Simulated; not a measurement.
# O8Y2As2, r2SCAN with spin-orbit coupling: a self-consistent calculation at fixed positions

Program: an electronic-structure code (development build), plane waves with its own PAW datasets. The cell is a known structure type with other elements put in, at an estimated volume. It was generated, and needn't be a real material.

## Input

Lengths are in Å, energies in eV and positions fractional. Keys for the starting density, mixing and convergence are left out.

```yaml
crystal:
  lattice:
    - [0.0, 5.000966, 3.174762]
    - [0.0, -5.000966, 3.174762]
    - [5.063246, 0.0, -3.174762]
  atoms:
    - { symbol: O, position: [0.51, 0.332, 0.18] }
    - { symbol: O, position: [0.152, 0.33, 0.82] }
    - { symbol: O, position: [0.67, 0.848, 0.18] }
    - { symbol: O, position: [0.668, 0.49, 0.82] }
    - { symbol: O, position: [0.24, 0.918, 0.32] }
    - { symbol: O, position: [0.598, 0.92, 0.68] }
    - { symbol: O, position: [0.08, 0.402, 0.32] }
    - { symbol: O, position: [0.082, 0.76, 0.68] }
    - { symbol: "Y", position: [0.0, 0.0, 0.0] }
    - { symbol: "Y", position: [0.75, 0.25, 0.5] }
    - { symbol: As, position: [0.5, 0.5, 0.0] }
    - { symbol: As, position: [0.25, 0.75, 0.5] }
kpoints:
  mp_grid: { grid: [4, 4, 4], shift: [0.5, 0.5, 0.0] }
magnetization:
  noncollinear: true
  spin_orbit: true
scf:
  occupations: { method: fermi_dirac, width: 0.0761 }
hamiltonian:
  pseudopotentials: { kind: paw_fr }
  xc: r2scan
basis:
  ecutwfc: 500
```

## Result

- Free energy: -21992.1981 eV per cell, -1832.6832 eV per atom (its zero depends on the PAW datasets)
- Energy extrapolated to zero smearing: -21992.1981 eV per cell
- Valence electrons: 100
- k-points at the start of the run: 15
- Spin: spinor wavefunctions, with every site's spin moment under 0.01 μB

Electrons near each atom are the smooth valence density's integral over a sphere (radii in Å: O 0.95, Y 1.40, As 1.40). The spheres may overlap, only waves up to 11 Å⁻¹ are summed, and the values aren't ionic charges.

| Atom | Electrons |
|---|---|
| O 1 | 5.86 |
| O 2 | 5.86 |
| O 3 | 5.86 |
| O 4 | 5.86 |
| O 5 | 5.86 |
| O 6 | 5.86 |
| O 7 | 5.86 |
| O 8 | 5.86 |
| Y 9 | 8.75 |
| Y 10 | 8.75 |
| As 11 | 17.17 |
| As 12 | 17.17 |

Long-wave Fourier components of the smooth valence density, as the integral over the cell of the density times exp(-iG·r), in electrons:

| h k l | d, Å | Re | Im |
|---|---|---|---|
| 0 1 0 | 4.738 | -6.71 | 6.71 |
| 0 1 -1 | 4.738 | -6.71 | -6.71 |
| 1 0 0 | 4.738 | -6.71 | -6.71 |
| 1 0 -1 | 4.738 | -6.71 | 6.71 |
| 1 -1 1 | 3.558 | 41.0 | 0.00 |
| 1 -1 -1 | 3.558 | 41.0 | 0.00 |
| 0 1 1 | 2.856 | -11.7 | -11.7 |
| 0 1 -2 | 2.856 | -11.7 | 11.7 |
| 1 0 1 | 2.856 | -11.7 | 11.7 |
| 1 0 -2 | 2.856 | -11.7 | -11.7 |
| 1 -2 0 | 2.834 | -11.9 | 11.9 |
| 1 -2 1 | 2.834 | -11.9 | -11.9 |
| 2 -1 0 | 2.834 | -11.9 | 11.9 |
| 2 -1 -1 | 2.834 | -11.9 | -11.9 |

This state isn't known to be the ground state.
